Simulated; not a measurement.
# Pd2WAl3, a composed functional: a self-consistent calculation at fixed positions

Program: an electronic-structure code (development build), plane waves with its own PAW datasets. The cell is a known structure type with other elements put in, at an estimated volume. It was generated, and needn't be a real material.

## Input

Lengths are in Å, energies in eV and positions fractional. Keys for the starting density, mixing and convergence are left out.

```yaml
crystal:
  lattice:
    - [2.608003, 4.517192, 0.0]
    - [-2.608003, 4.517192, 0.0]
    - [0.0, 0.0, 4.046797]
  atoms:
    - { symbol: Pd, position: [0.3333, 0.3334, 0.0] }
    - { symbol: Pd, position: [0.6666, 0.6667, 0.0] }
    - { symbol: W, position: [0.0, 0.0, 0.0] }
    - { symbol: Al, position: [0.5, 0.5, 0.5] }
    - { symbol: Al, position: [0.5, 0.0, 0.5] }
    - { symbol: Al, position: [0.0, 0.5, 0.5] }
kpoints:
  mp_grid: { grid: [4, 4, 5], shift: [0.0, 0.0, 0.5] }
magnetization:
  spin_polarized: false
scf:
  occupations: { method: fermi_dirac, width: 0.0301 }
  lower_state_search: "off"
hamiltonian:
  pseudopotentials: { kind: paw }
  xc: { exchange: slater, correlation: pbe }
basis:
  ecutwfc: 420
```

## Result

- Free energy: -25129.6173 eV per cell, -4188.2696 eV per atom (its zero depends on the PAW datasets)
- Energy extrapolated to zero smearing: -25129.6069 eV per cell
- Valence electrons: 59
- k-points at the start of the run: 21
- Spin: not polarised

Electrons near each atom are the smooth valence density's integral over a sphere (radii in Å: Pd 1.40, W 1.40, Al 1.40). The spheres may overlap, only waves up to 11 Å⁻¹ are summed, and the values aren't ionic charges.

| Atom | Electrons |
|---|---|
| Pd 1 | 17.60 |
| Pd 2 | 17.60 |
| W 3 | 11.87 |
| Al 4 | 2.51 |
| Al 5 | 2.51 |
| Al 6 | 2.51 |

Long-wave Fourier components of the smooth valence density, as its integral over the cell times exp(-iG·r), in electrons:

| h k l | d, Å | Re | Im |
|---|---|---|---|
| 0 1 0 | 4.517 | -5.87 | 0.00 |
| 1 0 0 | 4.517 | -5.87 | 0.00 |
| 1 1 0 | 4.517 | -5.86 | 0.00 |
| 0 0 1 | 4.047 | 33.8 | 0.00 |
| 0 1 1 | 3.014 | -3.92 | 0.00 |
| 0 1 -1 | 3.014 | -3.92 | 0.00 |
| 1 0 1 | 3.014 | -3.92 | 0.00 |
| 1 0 -1 | 3.014 | -3.92 | 0.00 |
| 1 1 1 | 3.014 | -3.91 | 0.00 |
| 1 1 -1 | 3.014 | -3.91 | 0.00 |
| 1 -1 0 | 2.608 | 26.3 | 0.01 |
| 1 2 0 | 2.608 | 26.3 | -0.01 |
| 2 1 0 | 2.608 | 26.3 | 0.01 |
| 0 2 0 | 2.259 | -3.89 | 0.01 |

This state isn't known to be the ground state.
